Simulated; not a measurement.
# SbILa2, r2SCAN with spin-orbit coupling: a self-consistent calculation at fixed positions

Program: an electronic-structure code (development build), plane waves with its own PAW datasets. The cell is a known structure type with other elements put in, then strained and with its atoms displaced. It was generated, and needn't be a real material.

## Input

Lengths are in Å, energies in eV and positions fractional. Keys for the starting density, mixing and convergence are left out.

```yaml
crystal:
  lattice:
    - [2.372578, 4.159727, -0.085501]
    - [-2.328637, 4.134358, -0.059225]
    - [-2.387685, 1.228465, 8.064402]
  atoms:
    - { symbol: Sb, position: [0.494725, 0.011601, 0.499725] }
    - { symbol: I, position: [0.964442, 0.000337, 0.98514] }
    - { symbol: La, position: [0.227094, 0.508749, 0.684302] }
    - { symbol: La, position: [0.758294, 0.469391, 0.298988] }
kpoints:
  mp_grid: { grid: [5, 5, 3], shift: [0.5, 0.5, 0.5] }
magnetization:
  noncollinear: true
  spin_orbit: true
scf:
  occupations: { method: fermi_dirac, width: 0.125 }
hamiltonian:
  pseudopotentials: { kind: paw_fr }
  xc: r2scan
basis:
  ecutwfc: 500
```

## Result

- Free energy: -26510.9921 eV per cell, -6627.7480 eV per atom (its zero depends on the PAW datasets)
- Energy extrapolated to zero smearing: -26510.9290 eV per cell
- Valence electrons: 54
- k-points at the start of the run: 38
- Spin: spinor wavefunctions, with every site's spin moment under 0.01 μB

Electrons near each atom are the smooth valence density's integral over a sphere (radii in Å: Sb 1.40, I 1.40, La 1.40). The spheres may overlap, only waves up to 11 Å⁻¹ are summed, and the values aren't ionic charges.

| Atom | Electrons |
|---|---|
| Sb 1 | 13.37 |
| I 2 | 15.11 |
| La 3 | 8.19 |
| La 4 | 8.15 |

Long-wave Fourier components of the smooth valence density, as its integral over the cell times exp(-iG·r), in electrons:

| h k l | d, Å | Re | Im |
|---|---|---|---|
| 0 0 1 | 8.071 | -4.97 | 1.09 |
| 1 1 0 | 4.109 | 1.50 | 3.28 |
| 0 0 2 | 4.036 | 14.6 | 1.45 |
| 1 0 0 | 4.032 | 2.36 | 2.45 |
| 0 1 1 | 4.010 | 4.22 | 2.23 |
| 1 0 -1 | 3.922 | 12.0 | 2.03 |
| 1 1 1 | 3.880 | 11.9 | 1.60 |
| 0 1 0 | 3.868 | 11.8 | -1.58 |
| 1 1 -1 | 3.477 | 30.4 | 1.60 |
| 0 1 2 | 3.366 | 28.2 | 2.69 |
| 1 0 1 | 3.357 | 28.6 | 4.60 |
| 1 0 -2 | 3.175 | 6.38 | -0.19 |
| 0 1 -1 | 3.128 | 5.22 | -0.23 |
| 1 1 2 | 3.096 | 5.65 | 5.65 |

This state isn't known to be the ground state.
